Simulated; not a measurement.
# Tl5CoGd, PBEsol: a self-consistent calculation at fixed positions

Program: an electronic-structure code (development build), plane waves with its own PAW datasets. The cell is a known structure type with other elements put in, at an estimated volume. It was generated, and needn't be a real material.

## Input

Lengths are in Å, energies in eV and positions fractional. Keys for the starting density, mixing and convergence are left out.

```yaml
crystal:
  lattice:
    - [4.8032425, 0.0, 0.0]
    - [0.0, 4.8032425, 0.0]
    - [0.0, 0.0, 7.82864079]
  atoms:
    - { symbol: Tl, position: [0.0, 0.5, 0.3051] }
    - { symbol: Tl, position: [0.5, 0.0, 0.3051] }
    - { symbol: Tl, position: [0.0, 0.5, 0.6949] }
    - { symbol: Tl, position: [0.5, 0.0, 0.6949] }
    - { symbol: Co, position: [0.0, 0.0, 0.5] }
    - { symbol: Tl, position: [0.5, 0.5, 0.0] }
    - { symbol: Gd, position: [0.0, 0.0, 0.0] }
kpoints:
  mp_grid: { grid: [4, 4, 3], shift: [0.0, 0.0, 0.0] }
magnetization:
  spin_polarized: false
scf:
  occupations: { method: methfessel_paxton, width: 0.017 }
  lower_state_search: "off"
hamiltonian:
  pseudopotentials: { kind: paw }
  xc: pbesol
basis:
  ecutwfc: 420
```

## Result

- Free energy: -70792.0581 eV per cell, -10113.1512 eV per atom (its zero depends on the PAW datasets)
- Energy extrapolated to zero smearing: -70792.0569 eV per cell
- Valence electrons: 100
- k-points at the start of the run: 12
- Spin: not polarised

Electrons near each atom are the smooth valence density's integral over a sphere (radii in Å: Tl 1.40, Co 1.39, Gd 1.40). The spheres may overlap, only waves up to 11 Å⁻¹ are summed, and the values aren't ionic charges.

| Atom | Electrons |
|---|---|
| Tl 1 | 11.31 |
| Tl 2 | 11.31 |
| Tl 3 | 11.31 |
| Tl 4 | 11.31 |
| Co 5 | 16.36 |
| Tl 6 | 11.31 |
| Gd 7 | 15.79 |

Long-wave Fourier components of the smooth valence density, as its integral over the cell times exp(-iG·r), in electrons:

| h k l | d, Å | Re | Im |
|---|---|---|---|
| 0 0 1 | 7.829 | -4.05 | 0.00 |
| 0 1 0 | 4.803 | 19.2 | 0.00 |
| 1 0 0 | 4.803 | 19.2 | 0.00 |
| 0 1 1 | 4.094 | -10.4 | 0.00 |
| 0 1 -1 | 4.094 | -10.4 | 0.00 |
| 1 0 1 | 4.094 | -10.4 | 0.00 |
| 1 0 -1 | 4.094 | -10.4 | 0.00 |
| 0 0 2 | 3.914 | 8.69 | 0.00 |
| 1 1 0 | 3.396 | 1.47 | 0.00 |
| 1 -1 0 | 3.396 | 1.47 | 0.00 |
| 1 1 1 | 3.116 | 14.9 | 0.00 |
| 1 1 -1 | 3.116 | 14.9 | 0.00 |
| 1 -1 1 | 3.116 | 14.9 | 0.00 |
| 1 -1 -1 | 3.116 | 14.9 | 0.00 |

This state isn't known to be the ground state.
